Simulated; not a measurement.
# Cu3SbSe4, LDA +U: a self-consistent calculation at fixed positions

Program: an electronic-structure code (development build), plane waves with its own PAW datasets. The cell matches entry 8104120 of the Crystallography Open Database, at 1.006 times its volume per atom.

## Input

Lengths are in Å, energies in eV and positions fractional. Keys for the starting density, mixing and convergence are left out.

```yaml
crystal:
  lattice:
    - [0.0, 5.672434, 0.0]
    - [5.672434, 0.0, 0.0]
    - [2.836217, 2.836217, -5.651491]
  atoms:
    - { symbol: Cu, position: [0.5, 0.5, 0.0] }
    - { symbol: Sb, position: [0.0, 0.0, 0.0] }
    - { symbol: Se, position: [0.61081, 0.61081, 0.26258] }
    - { symbol: Se, position: [0.38919, 0.87339, 0.73742] }
    - { symbol: Se, position: [0.12661, 0.12661, 0.26258] }
    - { symbol: Se, position: [0.87339, 0.38919, 0.73742] }
    - { symbol: Cu, position: [0.75, 0.25, 0.5] }
    - { symbol: Cu, position: [0.25, 0.75, 0.5] }
kpoints:
  mp_grid: { grid: [4, 4, 3], shift: [0.5, 0.5, 0.0] }
magnetization:
  spin_polarized: true
scf:
  occupations: { method: gaussian, width: 0.0315 }
hamiltonian:
  pseudopotentials: { kind: paw }
  xc: lda
  hubbard:
    projectors: all-electron-ortho-atomic
    sites: [{ species: Cu, l: d, u_eff: 6.22 }]
    double_counting: amf
basis:
  ecutwfc: 420
```

## Result

- Free energy: -47536.9034 eV per cell, -5942.1129 eV per atom (its zero depends on the PAW datasets)
- Energy extrapolated to zero smearing: -47536.9027 eV per cell
- Valence electrons: 136
- k-points at the start of the run: 16
- Spin: collinear, with every site's spin moment under 0.01 μB

Electrons near each atom are the smooth valence density's integral over a sphere (radii in Å: Cu 1.40, Sb 1.40, Se 1.40). The spheres may overlap, only waves up to 11 Å⁻¹ are summed, and the values aren't ionic charges.

| Atom | Electrons |
|---|---|
| Cu 1 | 18.50 |
| Sb 2 | 13.08 |
| Se 3 | 15.09 |
| Se 4 | 15.09 |
| Se 5 | 15.09 |
| Se 6 | 15.09 |
| Cu 7 | 18.57 |
| Cu 8 | 18.57 |

Long-wave Fourier components of the smooth valence density, as its integral over the cell times exp(-iG·r), in electrons:

| h k l | d, Å | Re | Im |
|---|---|---|---|
| 0 0 1 | 5.652 | -9.46 | 0.00 |
| 0 1 0 | 5.070 | -7.03 | 0.00 |
| 0 1 1 | 5.070 | -7.03 | 0.00 |
| 1 0 0 | 5.070 | -7.03 | 0.00 |
| 1 0 1 | 5.070 | -7.03 | 0.00 |
| 1 1 1 | 4.011 | -5.48 | 0.00 |
| 1 -1 0 | 4.011 | -5.48 | 0.00 |
| 1 1 0 | 3.271 | 54.7 | -45.5 |
| 1 1 2 | 3.271 | 54.7 | 45.5 |
| 1 -1 1 | 3.271 | 54.7 | -45.5 |
| 1 -1 -1 | 3.271 | 54.7 | 45.5 |
| 0 1 2 | 3.138 | -4.10 | 0.00 |
| 0 1 -1 | 3.138 | -4.10 | 0.00 |
| 1 0 2 | 3.138 | -4.10 | 0.00 |

This state isn't known to be the ground state.
